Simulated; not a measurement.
# P6Sr2, PBE: a self-consistent calculation at fixed positions

Program: an electronic-structure code (development build), plane waves with its own PAW datasets. The cell matches entry 1531295 of the Crystallography Open Database, at 1.042 times its volume per atom.

## Input

Lengths are in Å, energies in eV and positions fractional. Keys for the starting density, mixing and convergence are left out.

```yaml
crystal:
  lattice:
    - [4.66284, 3.694182, 0.0]
    - [4.66284, -3.694182, 0.0]
    - [2.295512, 0.0, -5.291936]
  atoms:
    - { symbol: P, position: [0.0105, 0.0105, 0.6906] }
    - { symbol: P, position: [0.9895, 0.9895, 0.3094] }
    - { symbol: Sr, position: [0.3382, 0.3382, 0.8523] }
    - { symbol: Sr, position: [0.6618, 0.6618, 0.1477] }
    - { symbol: P, position: [0.3964, 0.8844, 0.6795] }
    - { symbol: P, position: [0.1156, 0.6036, 0.3205] }
    - { symbol: P, position: [0.6036, 0.1156, 0.3205] }
    - { symbol: P, position: [0.8844, 0.3964, 0.6795] }
kpoints:
  mp_grid: { grid: [3, 3, 4], shift: [0.0, 0.0, 0.5] }
magnetization:
  spin_polarized: false
scf:
  occupations: { method: fermi_dirac }
  lower_state_search: "off"
hamiltonian:
  pseudopotentials: { kind: paw }
  xc: pbe
basis:
  ecutwfc: 420
```

## Result

- Free energy: -11627.8274 eV per cell, -1453.4784 eV per atom (its zero depends on the PAW datasets)
- Energy extrapolated to zero smearing: -11627.8117 eV per cell
- Valence electrons: 50
- k-points at the start of the run: 12
- Spin: not polarised

Electrons near each atom are the smooth valence density's integral over a sphere (radii in Å: P 1.39, Sr 1.40). The spheres may overlap, only waves up to 11 Å⁻¹ are summed, and the values aren't ionic charges.

| Atom | Electrons |
|---|---|
| P 1 | 4.71 |
| P 2 | 4.71 |
| Sr 3 | 8.04 |
| Sr 4 | 8.04 |
| P 5 | 4.63 |
| P 6 | 4.63 |
| P 7 | 4.63 |
| P 8 | 4.63 |

Long-wave Fourier components of the smooth valence density, as its integral over the cell times exp(-iG·r), in electrons:

| h k l | d, Å | Re | Im |
|---|---|---|---|
| 0 1 0 | 5.592 | -0.96 | 0.00 |
| 1 0 0 | 5.592 | -0.96 | 0.00 |
| 0 0 1 | 5.292 | 0.08 | 0.00 |
| 0 1 1 | 4.467 | 2.88 | 0.00 |
| 1 0 1 | 4.467 | 2.88 | 0.00 |
| 1 1 0 | 4.278 | -2.08 | 0.00 |
| 1 1 1 | 4.256 | -2.35 | 0.00 |
| 1 -1 0 | 3.694 | 6.17 | 0.00 |
| 0 1 -1 | 3.425 | -12.0 | 0.00 |
| 1 0 -1 | 3.425 | -12.0 | 0.00 |
| 1 -1 1 | 3.029 | 7.45 | 0.00 |
| 1 -1 -1 | 3.029 | 7.45 | 0.00 |
| 1 2 1 | 2.837 | 4.77 | 0.00 |
| 2 1 1 | 2.837 | 4.77 | 0.00 |

This state isn't known to be the ground state.
